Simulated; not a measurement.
# LuN, PBE: a self-consistent calculation at fixed positions

Program: an electronic-structure code (development build), plane waves with its own PAW datasets. The cell is strained, with displaced atoms. It was generated, and needn't be a real material.

## Input

Lengths are in Å, energies in eV and positions fractional. Keys for the starting density, mixing and convergence are left out.

```yaml
crystal:
  lattice:
    - [0.001832, 2.293074, 2.314372]
    - [2.301942, 0.007002, 2.309202]
    - [2.306442, 2.292404, 0.002502]
  atoms:
    - { symbol: Lu, position: [0.126339, 0.867721, 0.02156] }
    - { symbol: "N", position: [0.541864, 0.480338, 0.495123] }
kpoints:
  mp_grid: { grid: [7, 7, 7], shift: [0.5, 0.0, 0.0] }
magnetization:
  spin_polarized: false
scf:
  occupations: { method: fermi_dirac }
  lower_state_search: "off"
hamiltonian:
  pseudopotentials: { kind: paw }
  xc: pbe
basis:
  ecutwfc: 420
```

## Result

- Free energy: -15119.4392 eV per cell, -7559.7196 eV per atom (its zero depends on the PAW datasets)
- Energy extrapolated to zero smearing: -15119.4392 eV per cell
- Valence electrons: 30
- k-points at the start of the run: 172
- Spin: not polarised

Electrons near each atom are the smooth valence density's integral over a sphere (radii in Å: Lu 1.40, N 1.02). The spheres may overlap, only waves up to 11 Å⁻¹ are summed, and the values aren't ionic charges.

| Atom | Electrons |
|---|---|
| Lu 1 | 23.51 |
| N 2 | 5.05 |

Long-wave Fourier components of the smooth valence density, as its integral over the cell times exp(-iG·r), in electrons:

| h k l | d, Å | Re | Im |
|---|---|---|---|
| 1 1 1 | 2.661 | 12.8 | -1.22 |
| 1 0 0 | 2.658 | 8.17 | -10.6 |
| 0 0 1 | 2.657 | 12.7 | -2.26 |
| 0 1 0 | 2.651 | 7.64 | 11.4 |
| 1 1 0 | 2.311 | 17.1 | 0.15 |
| 0 1 1 | 2.303 | 13.7 | 9.56 |
| 1 0 1 | 2.289 | 11.1 | -12.0 |
| 1 0 -1 | 1.632 | 8.96 | -6.32 |
| 1 2 1 | 1.630 | 8.54 | 6.51 |
| 2 1 1 | 1.629 | 7.31 | -8.00 |
| 1 1 2 | 1.626 | 10.7 | -2.33 |
| 0 1 -1 | 1.623 | 6.78 | 8.05 |
| 1 -1 0 | 1.621 | 0.70 | -10.1 |
| 2 1 0 | 1.393 | 4.73 | -4.81 |

This state isn't known to be the ground state.
